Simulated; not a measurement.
# Ge4Zr4, r2SCAN: a self-consistent calculation at fixed positions

Program: an electronic-structure code (development build), plane waves with its own PAW datasets. The cell is a known structure type with other elements put in, then strained and with its atoms displaced. It was generated, and needn't be a real material.

## Input

Lengths are in Å, energies in eV and positions fractional. Keys for the starting density, mixing and convergence are left out.

```yaml
crystal:
  lattice:
    - [6.755108, 0.00067, 0.018949]
    - [0.000367, 3.653385, -0.043045]
    - [0.014367, -0.059603, 5.102298]
  atoms:
    - { symbol: Ge, position: [0.042303, 0.247862, 0.618726] }
    - { symbol: Ge, position: [0.464267, 0.781728, 0.119761] }
    - { symbol: Ge, position: [0.554106, 0.243312, 0.834933] }
    - { symbol: Ge, position: [0.956207, 0.739052, 0.367962] }
    - { symbol: Zr, position: [0.180334, 0.232092, 0.105324] }
    - { symbol: Zr, position: [0.278238, 0.772741, 0.600137] }
    - { symbol: Zr, position: [0.686336, 0.327425, 0.383959] }
    - { symbol: Zr, position: [0.819159, 0.747238, 0.852916] }
kpoints:
  mp_grid: { grid: [3, 5, 4], shift: [0.5, 0.5, 0.0] }
magnetization:
  spin_polarized: false
scf:
  occupations: { method: fermi_dirac, width: 0.0191 }
  lower_state_search: "off"
hamiltonian:
  pseudopotentials: { kind: paw }
  xc: r2scan
basis:
  ecutwfc: 500
```

## Result

- Free energy: -33993.6347 eV per cell, -4249.2043 eV per atom (its zero depends on the PAW datasets)
- Energy extrapolated to zero smearing: -33993.6333 eV per cell
- Valence electrons: 104
- k-points at the start of the run: 31
- Spin: not polarised

Electrons near each atom are the smooth valence density's integral over a sphere (radii in Å: Ge 1.40, Zr 1.40). The spheres may overlap, only waves up to 11 Å⁻¹ are summed, and the values aren't ionic charges.

| Atom | Electrons |
|---|---|
| Ge 1 | 14.10 |
| Ge 2 | 13.68 |
| Ge 3 | 13.71 |
| Ge 4 | 14.03 |
| Zr 5 | 10.32 |
| Zr 6 | 10.53 |
| Zr 7 | 10.47 |
| Zr 8 | 10.49 |

Long-wave Fourier components of the smooth valence density, as its integral over the cell times exp(-iG·r), in electrons:

| h k l | d, Å | Re | Im |
|---|---|---|---|
| 1 0 0 | 6.755 | 3.02 | 0.90 |
| 0 0 1 | 5.101 | -3.61 | 2.43 |
| 1 0 1 | 4.082 | -21.8 | -0.65 |
| 1 0 -1 | 4.060 | -19.0 | 0.09 |
| 0 1 0 | 3.653 | 0.28 | 0.64 |
| 2 0 0 | 3.377 | 15.2 | -4.41 |
| 1 1 0 | 3.213 | -1.54 | -4.11 |
| 1 -1 0 | 3.213 | -1.69 | -6.00 |
| 0 1 -1 | 3.003 | -9.45 | -0.81 |
| 0 1 1 | 2.937 | 17.2 | 2.17 |
| 2 0 1 | 2.824 | 5.80 | -0.29 |
| 2 0 -1 | 2.809 | -4.46 | 1.86 |
| 1 -1 1 | 2.748 | 6.48 | 4.10 |
| 1 1 -1 | 2.741 | -4.93 | -2.02 |

This state isn't known to be the ground state.
